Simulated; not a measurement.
# Tl2Y4, r2SCANh: a self-consistent calculation at fixed positions

Program: an electronic-structure code (development build), plane waves with its own PAW datasets. The cell is a known structure type with other elements put in, at an estimated volume. It was generated, and needn't be a real material.

## Input

Lengths are in Å, energies in eV and positions fractional. Keys for the starting density, mixing and convergence are left out.

```yaml
crystal:
  lattice:
    - [5.383188, 0.0, 0.0]
    - [-2.691594, 4.661979, 0.0]
    - [0.0, 0.0, 6.701056]
  atoms:
    - { symbol: Tl, position: [0.3333, 0.6667, 0.25] }
    - { symbol: Tl, position: [0.6666, 0.3333, 0.75] }
    - { symbol: "Y", position: [0.3333, 0.6667, 0.75] }
    - { symbol: "Y", position: [0.6666, 0.3333, 0.25] }
    - { symbol: "Y", position: [0.0, 0.0, 0.0] }
    - { symbol: "Y", position: [0.0, 0.0, 0.5] }
kpoints:
  mp_grid: { grid: [2, 2, 2], shift: [0, 0, 0] }
magnetization:
  spin_polarized: false
scf:
  occupations: { method: fermi_dirac }
hamiltonian:
  pseudopotentials: { kind: paw }
  xc: r2scanh
basis:
  ecutwfc: 500
```

## Result

The hybrid ran on the mesh above. Its free energy and density were then corrected to a 4×4×3 mesh, by adding the change that an r2SCAN run showed between the two meshes.

- Free energy: -38355.7266 eV per cell, -6392.6211 eV per atom (its zero depends on the PAW datasets)
- Valence electrons: 70
- k-points at the start of the run: 6
- Spin: not polarised

Electrons near each atom are the smooth valence density's integral over a sphere (radii in Å: Tl 1.40, Y 1.40). The spheres may overlap, only waves up to 11 Å⁻¹ are summed, and the values aren't ionic charges.

| Atom | Electrons |
|---|---|
| Tl 1 | 11.48 |
| Tl 2 | 11.48 |
| Y 3 | 8.81 |
| Y 4 | 8.81 |
| Y 5 | 8.83 |
| Y 6 | 8.83 |

Long-wave Fourier components of the smooth valence density, as its integral over the cell times exp(-iG·r), in electrons:

| h k l | d, Å | Re | Im |
|---|---|---|---|
| 0 1 0 | 4.662 | -2.17 | 0.00 |
| 1 0 0 | 4.662 | -2.18 | -0.01 |
| 1 -1 0 | 4.662 | -2.18 | -0.01 |
| 0 1 1 | 3.827 | 3.70 | 0.00 |
| 0 1 -1 | 3.827 | -3.70 | 0.00 |
| 1 0 1 | 3.827 | -3.70 | 0.00 |
| 1 0 -1 | 3.827 | 3.70 | 0.00 |
| 1 -1 1 | 3.827 | 3.70 | 0.00 |
| 1 -1 -1 | 3.827 | -3.70 | 0.00 |
| 0 0 2 | 3.350 | -15.7 | 0.00 |
| 0 1 2 | 2.721 | 19.8 | 0.00 |
| 0 1 -2 | 2.721 | 19.8 | 0.00 |
| 1 0 2 | 2.721 | 19.8 | 0.00 |
| 1 0 -2 | 2.721 | 19.8 | 0.00 |

This state isn't known to be the ground state.
